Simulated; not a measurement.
# Th8Zn16, PBE: a self-consistent calculation at fixed positions

Program: an electronic-structure code (development build), plane waves with its own PAW datasets. The cell is strained, with displaced atoms. It was generated, and needn't be a real material.

## Input

Lengths are in Å, energies in eV and positions fractional. Keys for the starting density, mixing and convergence are left out.

```yaml
crystal:
  lattice:
    - [0.036401, 7.401296, -0.036835]
    - [-8.393916, -0.042032, -0.065005]
    - [4.261499, -0.021214, 8.469361]
  atoms:
    - { symbol: Th, position: [0.99614, 0.005652, 0.993018] }
    - { symbol: Th, position: [0.503874, 0.511467, 0.516262] }
    - { symbol: Th, position: [0.002508, 0.534659, 0.013034] }
    - { symbol: Th, position: [0.999553, 0.740025, 0.510117] }
    - { symbol: Th, position: [0.492299, 0.028423, 0.503685] }
    - { symbol: Th, position: [0.48835, 0.24604, 0.007482] }
    - { symbol: Th, position: [0.99082, 0.260055, 0.501543] }
    - { symbol: Th, position: [0.486636, 0.752912, 0.996178] }
    - { symbol: Zn, position: [0.366365, 0.879224, 0.763027] }
    - { symbol: Zn, position: [0.334772, 0.138723, 0.27914] }
    - { symbol: Zn, position: [0.817869, 0.366282, 0.273239] }
    - { symbol: Zn, position: [0.809941, 0.635407, 0.762878] }
    - { symbol: Zn, position: [0.331099, 0.379357, 0.739306] }
    - { symbol: Zn, position: [0.347311, 0.656468, 0.24896] }
    - { symbol: Zn, position: [0.803311, 0.882084, 0.268992] }
    - { symbol: Zn, position: [0.824383, 0.131562, 0.765294] }
    - { symbol: Zn, position: [0.203335, 0.897431, 0.281182] }
    - { symbol: Zn, position: [0.188627, 0.121289, 0.759316] }
    - { symbol: Zn, position: [0.655506, 0.395525, 0.750175] }
    - { symbol: Zn, position: [0.646111, 0.650667, 0.239599] }
    - { symbol: Zn, position: [0.15073, 0.370009, 0.263501] }
    - { symbol: Zn, position: [0.183303, 0.631215, 0.76451] }
    - { symbol: Zn, position: [0.655587, 0.902331, 0.733374] }
    - { symbol: Zn, position: [0.694418, 0.093357, 0.21402] }
kpoints:
  mp_grid: { grid: [3, 3, 2], shift: [0.0, 0.0, 0.5] }
magnetization:
  spin_polarized: false
scf:
  occupations: { method: gaussian, width: 0.2051 }
  lower_state_search: "off"
hamiltonian:
  pseudopotentials: { kind: paw }
  xc: pbe
basis:
  ecutwfc: 420
```

## Result

- Free energy: -158975.2770 eV per cell, -6623.9699 eV per atom (its zero depends on the PAW datasets)
- Energy extrapolated to zero smearing: -158974.9193 eV per cell
- Valence electrons: 288
- k-points at the start of the run: 9
- Spin: not polarised

Electrons near each atom are the smooth valence density's integral over a sphere (radii in Å: Th 1.40, Zn 1.40). The spheres may overlap, only waves up to 11 Å⁻¹ are summed, and the values aren't ionic charges.

| Atom | Electrons |
|---|---|
| Th 1 | 8.47 |
| Th 2 | 8.49 |
| Th 3 | 8.42 |
| Th 4 | 8.41 |
| Th 5 | 8.54 |
| Th 6 | 8.45 |
| Th 7 | 8.46 |
| Th 8 | 8.53 |
| Zn 9 | 11.71 |
| Zn 10 | 11.57 |
| Zn 11 | 11.50 |
| Zn 12 | 11.53 |
| Zn 13 | 11.60 |
| Zn 14 | 11.66 |
| Zn 15 | 11.68 |
| Zn 16 | 11.53 |
| Zn 17 | 11.68 |
| Zn 18 | 11.43 |
| Zn 19 | 11.59 |
| Zn 20 | 11.65 |
| Zn 21 | 11.43 |
| Zn 22 | 11.56 |
| Zn 23 | 11.77 |
| Zn 24 | 11.65 |

Long-wave Fourier components of the smooth valence density, as the integral over the cell of the density times exp(-iG·r), in electrons:

| h k l | d, Å | Re | Im |
|---|---|---|---|
| 0 0 1 | 8.436 | -2.18 | 2.11 |
| 0 1 -1 | 7.561 | 1.16 | 8.18 |
| 0 1 0 | 7.468 | 6.17 | 2.46 |
| 1 0 0 | 7.401 | -12.2 | 0.73 |
| 1 0 -1 | 5.591 | -1.87 | 5.70 |
| 1 0 1 | 5.536 | 0.45 | -1.05 |
| 1 -1 1 | 5.301 | 5.04 | 5.32 |
| 1 -1 0 | 5.293 | -2.36 | 8.03 |
| 1 1 -1 | 5.277 | 9.32 | 0.80 |
| 1 1 0 | 5.222 | -4.58 | -5.39 |
| 0 1 -2 | 4.706 | -4.54 | -6.25 |
| 0 1 1 | 4.639 | 1.49 | -0.60 |
| 0 0 2 | 4.218 | -102 | 9.82 |
| 0 2 -1 | 4.196 | -2.81 | -18.2 |

This state isn't known to be the ground state.
